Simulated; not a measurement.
# S4Hg2Ta, a composed functional: a self-consistent calculation at fixed positions

Program: an electronic-structure code (development build), plane waves with its own PAW datasets. The cell is a crystal's, with a point defect. It was generated, and needn't be a real material.

## Input

Lengths are in Å, energies in eV and positions fractional. Keys for the starting density, mixing and convergence are left out.

```yaml
crystal:
  lattice:
    - [-3.705163, 3.737111, 3.790659]
    - [3.651919, -3.661324, 3.661627]
    - [3.786488, 3.74265, -3.714872]
  atoms:
    - { symbol: S, position: [0.339737, 0.343287, 0.3485] }
    - { symbol: S, position: [0.676185, 0.018568, 0.023046] }
    - { symbol: S, position: [0.026554, 0.009164, 0.644298] }
    - { symbol: S, position: [0.00983, 0.642489, 0.004246] }
    - { symbol: Hg, position: [0.517309, 0.984555, 0.521062] }
    - { symbol: Hg, position: [0.494408, 0.495274, 0.000211] }
    - { symbol: Ta, position: [0.016105, 0.003749, 0.015682] }
kpoints:
  mp_grid: { grid: [4, 4, 4], shift: [0.5, 0.0, 0.5] }
magnetization:
  spin_polarized: false
scf:
  occupations: { method: gaussian, width: 0.0152 }
  lower_state_search: "off"
hamiltonian:
  pseudopotentials: { kind: paw }
  xc: { exchange: { rpw86: 0.3, b88: 0.7 }, correlation: lyp }
total_charge: 2
basis:
  ecutwfc: 420
```

## Result

- Free energy: -41323.6622 eV per cell, -5903.3803 eV per atom (its zero depends on the PAW datasets)
- Energy extrapolated to zero smearing: -41323.6616 eV per cell
- Valence electrons: 75
- k-points at the start of the run: 32
- Spin: not polarised

Electrons near each atom are the smooth valence density's integral over a sphere (radii in Å: S 1.32, Hg 1.40, Ta 1.40). The spheres may overlap, only waves up to 11 Å⁻¹ are summed, and the values aren't ionic charges.

| Atom | Electrons |
|---|---|
| S 1 | 5.24 |
| S 2 | 5.13 |
| S 3 | 4.98 |
| S 4 | 5.13 |
| Hg 5 | 18.15 |
| Hg 6 | 18.15 |
| Ta 7 | 11.42 |

Long-wave Fourier components of the smooth valence density, as its integral over the cell times exp(-iG·r), in electrons:

| h k l | d, Å | Re | Im |
|---|---|---|---|
| 1 0 0 | 5.333 | -18.9 | -0.64 |
| 0 0 1 | 5.332 | 13.6 | 0.28 |
| 1 0 -1 | 5.302 | 13.0 | 0.53 |
| 0 1 0 | 5.225 | 13.4 | -0.16 |
| 0 1 -1 | 5.224 | -19.8 | -3.20 |
| 1 -1 0 | 5.216 | 13.6 | 2.78 |
| 1 -1 1 | 3.739 | 28.4 | -5.49 |
| 1 1 -1 | 3.725 | 28.6 | 3.16 |
| 1 -1 -1 | 3.718 | 27.9 | -0.49 |
| 1 0 1 | 3.084 | 5.67 | 2.29 |
| 2 0 -1 | 3.067 | 4.45 | -5.04 |
| 1 0 -2 | 3.067 | -19.5 | 5.03 |
| 1 1 0 | 3.060 | 5.54 | 6.67 |
| 0 1 1 | 3.058 | -20.2 | 5.43 |

This state isn't known to be the ground state.
